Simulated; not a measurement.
# Se2SSm2, a composed functional: a self-consistent calculation at fixed positions

Program: an electronic-structure code (development build), plane waves with its own PAW datasets. The cell is a known structure type with other elements put in, at an estimated volume. It was generated, and needn't be a real material.

## Input

Lengths are in Å, energies in eV and positions fractional. Keys for the starting density, mixing and convergence are left out.

```yaml
crystal:
  lattice:
    - [4.289692, 0.0, 0.0]
    - [-2.144846, 3.714987, 0.0]
    - [0.0, 0.0, 7.57159]
  atoms:
    - { symbol: Se, position: [0.3333, 0.6667, 0.62] }
    - { symbol: Se, position: [0.6667, 0.3333, 0.38] }
    - { symbol: S, position: [0.0, 0.0, 0.0] }
    - { symbol: Sm, position: [0.3333, 0.6667, 0.29] }
    - { symbol: Sm, position: [0.6667, 0.3333, 0.71] }
kpoints:
  mp_grid: { grid: [5, 5, 3], shift: [0.0, 0.0, 0.0] }
magnetization:
  spin_polarized: false
scf:
  occupations: { method: fermi_dirac, width: 0.062 }
  lower_state_search: standard
hamiltonian:
  pseudopotentials: { kind: paw }
  xc: { exchange: r2scan, correlation: pbe }
basis:
  ecutwfc: 500
```

## Result

- Free energy: -28371.9579 eV per cell, -5674.3916 eV per atom (its zero depends on the PAW datasets)
- Energy extrapolated to zero smearing: -28371.8739 eV per cell
- Valence electrons: 70
- k-points at the start of the run: 24
- Spin: not polarised

Electrons near each atom are the smooth valence density's integral over a sphere (radii in Å: Se 1.40, S 1.32, Sm 1.40). The spheres may overlap, only waves up to 11 Å⁻¹ are summed, and the values aren't ionic charges.

| Atom | Electrons |
|---|---|
| Se 1 | 15.65 |
| Se 2 | 15.65 |
| S 3 | 5.19 |
| Sm 4 | 13.99 |
| Sm 5 | 13.99 |

Long-wave Fourier components of the smooth valence density, as its integral over the cell times exp(-iG·r), in electrons:

| h k l | d, Å | Re | Im |
|---|---|---|---|
| 0 0 1 | 7.572 | -23.4 | 0.00 |
| 0 0 2 | 3.786 | -13.0 | 0.00 |
| 0 1 0 | 3.715 | -19.1 | 0.00 |
| 1 0 0 | 3.715 | -19.1 | 0.00 |
| 1 -1 0 | 3.715 | -19.2 | 0.00 |
| 0 1 1 | 3.335 | 16.1 | 0.00 |
| 0 1 -1 | 3.335 | 12.1 | 0.00 |
| 1 0 1 | 3.335 | 12.1 | 0.00 |
| 1 0 -1 | 3.335 | 16.1 | 0.00 |
| 1 -1 1 | 3.335 | 16.2 | 0.00 |
| 1 -1 -1 | 3.335 | 12.1 | 0.00 |
| 0 1 2 | 2.652 | 19.0 | 0.00 |
| 0 1 -2 | 2.652 | -2.92 | 0.00 |
| 1 0 2 | 2.652 | -2.92 | 0.00 |

This state isn't known to be the ground state.
